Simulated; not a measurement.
# Sb2Te4Sn, PBE: a self-consistent calculation at fixed positions

Program: an electronic-structure code (development build), plane waves with its own PAW datasets. The cell is a slab in vacuum. It was generated, and needn't be a real material.

## Input

Lengths are in Å, energies in eV and positions fractional. Keys for the starting density, mixing and convergence are left out.

```yaml
crystal:
  lattice:
    - [4.304345, 0.0, 0.0]
    - [2.185398, -3.702684, 0.0]
    - [0.0, 0.0, 27.17582719]
  atoms:
    - { symbol: Sb, position: [0.575768, 0.641898, 0.28652914] }
    - { symbol: Sb, position: [0.597815, 0.622713, 0.48534126] }
    - { symbol: Te, position: [0.952686, 0.932786, 0.36489195] }
    - { symbol: Te, position: [0.216967, 0.340205, 0.42583954] }
    - { symbol: Sn, position: [0.160512, 0.424948, 0.63719494] }
    - { symbol: Te, position: [0.920068, 0.072343, 0.56860461] }
    - { symbol: Te, position: [0.49135, 0.79365, 0.71347087] }
kpoints:
  mp_grid: { grid: [5, 5, 1], shift: [0.0, 0.5, 0.0] }
magnetization:
  spin_polarized: false
scf:
  occupations: { method: fermi_dirac }
hamiltonian:
  pseudopotentials: { kind: paw }
  xc: pbe
basis:
  ecutwfc: 420
```

## Result

- Free energy: -46911.4135 eV per cell, -6701.6305 eV per atom (its zero depends on the PAW datasets)
- Energy extrapolated to zero smearing: -46911.3426 eV per cell
- Valence electrons: 108
- k-points at the start of the run: 13
- Spin: not polarised

Electrons near each atom are the smooth valence density's integral over a sphere (radii in Å: Sb 1.40, Te 1.40, Sn 1.40). The spheres may overlap, only waves up to 11 Å⁻¹ are summed, and the values aren't ionic charges.

| Atom | Electrons |
|---|---|
| Sb 1 | 12.82 |
| Sb 2 | 13.00 |
| Te 3 | 14.03 |
| Te 4 | 14.17 |
| Sn 5 | 12.04 |
| Te 6 | 14.05 |
| Te 7 | 13.93 |

Long-wave Fourier components of the smooth valence density, as its integral over the cell times exp(-iG·r), in electrons:

| h k l | d, Å | Re | Im |
|---|---|---|---|
| 0 0 1 | 27.176 | -69.9 | -2.24 |
| 0 0 2 | 13.588 | 2.61 | 4.88 |
| 0 0 3 | 9.059 | 21.7 | -6.37 |
| 0 0 4 | 6.794 | -2.64 | 5.12 |
| 0 0 5 | 5.435 | -7.69 | -2.30 |
| 0 0 6 | 4.529 | -7.43 | 0.92 |
| 0 0 7 | 3.882 | 15.9 | -2.16 |
| 1 1 0 | 3.736 | 2.37 | -14.5 |
| 1 0 0 | 3.707 | -1.14 | -0.22 |
| 0 1 0 | 3.703 | -5.20 | 11.8 |
| 1 1 1 | 3.701 | 0.22 | -4.72 |
| 1 1 -1 | 3.701 | -5.72 | 10.6 |
| 1 0 1 | 3.673 | -0.81 | -0.98 |
| 1 0 -1 | 3.673 | -15.1 | 3.03 |

This state isn't known to be the ground state.
